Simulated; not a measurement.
# Cr2Mn2F10, PBE: a self-consistent calculation at fixed positions

Program: an electronic-structure code (development build), plane waves with its own PAW datasets. The cell matches entry 1000159 of the Crystallography Open Database, at 1.002 times its volume per atom.

## Input

Lengths are in Å, energies in eV and positions fractional. Keys for the starting density, mixing and convergence are left out.

```yaml
crystal:
  lattice:
    - [4.430241, 3.147092, 0.0]
    - [4.430241, -3.147092, 0.0]
    - [3.174556, 0.0, -6.667573]
  atoms:
    - { symbol: Cr, position: [0.0, 0.0, 0.0] }
    - { symbol: Cr, position: [0.0, 0.0, 0.5] }
    - { symbol: Mn, position: [0.4993, 0.5007, 0.75] }
    - { symbol: Mn, position: [0.5007, 0.4993, 0.25] }
    - { symbol: F, position: [0.9203, 0.0797, 0.75] }
    - { symbol: F, position: [0.0797, 0.9203, 0.25] }
    - { symbol: F, position: [0.718, 0.313, 0.0334] }
    - { symbol: F, position: [0.687, 0.282, 0.4666] }
    - { symbol: F, position: [0.282, 0.687, 0.9666] }
    - { symbol: F, position: [0.313, 0.718, 0.5334] }
    - { symbol: F, position: [0.2727, 0.2067, 0.8765] }
    - { symbol: F, position: [0.7933, 0.7273, 0.6235] }
    - { symbol: F, position: [0.7273, 0.7933, 0.1235] }
    - { symbol: F, position: [0.2067, 0.2727, 0.3765] }
kpoints:
  mp_grid: { grid: [4, 4, 3], shift: [0.5, 0.5, 0.5] }
magnetization:
  spin_polarized: false
scf:
  occupations: { method: fermi_dirac, width: 0.0291 }
  lower_state_search: "off"
hamiltonian:
  pseudopotentials: { kind: paw }
  xc: pbe
basis:
  ecutwfc: 420
```

## Result

- Free energy: -22633.8212 eV per cell, -1616.7015 eV per atom (its zero depends on the PAW datasets)
- Energy extrapolated to zero smearing: -22633.7743 eV per cell
- Valence electrons: 128
- k-points at the start of the run: 16
- Spin: not polarised

Electrons near each atom are the smooth valence density's integral over a sphere (radii in Å: Cr 1.40, Mn 1.40, F 0.96). The spheres may overlap, only waves up to 11 Å⁻¹ are summed, and the values aren't ionic charges.

| Atom | Electrons |
|---|---|
| Cr 1 | 14.28 |
| Cr 2 | 14.28 |
| Mn 3 | 14.19 |
| Mn 4 | 14.19 |
| F 5 | 6.74 |
| F 6 | 6.74 |
| F 7 | 6.72 |
| F 8 | 6.72 |
| F 9 | 6.72 |
| F 10 | 6.72 |
| F 11 | 6.69 |
| F 12 | 6.69 |
| F 13 | 6.69 |
| F 14 | 6.69 |

Long-wave Fourier components of the smooth valence density, as its integral over the cell times exp(-iG·r), in electrons:

| h k l | d, Å | Re | Im |
|---|---|---|---|
| 0 1 0 | 4.947 | 3.23 | 0.00 |
| 1 0 0 | 4.947 | 3.23 | 0.00 |
| 0 1 1 | 4.601 | 2.09 | 0.00 |
| 1 0 1 | 4.601 | -2.09 | 0.00 |
| 1 1 0 | 4.000 | 56.5 | 0.00 |
| 0 1 -1 | 3.547 | 0.73 | 0.00 |
| 1 0 -1 | 3.547 | -0.73 | 0.00 |
| 1 1 2 | 3.371 | 7.63 | 0.00 |
| 0 0 2 | 3.334 | 7.65 | 0.00 |
| 0 1 2 | 3.185 | 46.8 | 0.00 |
| 1 0 2 | 3.185 | 46.8 | 0.00 |
| 1 -1 0 | 3.147 | 48.1 | 0.00 |
| 1 -1 1 | 2.846 | -5.71 | 0.00 |
| 1 -1 -1 | 2.846 | 5.71 | 0.00 |

This state isn't known to be the ground state.
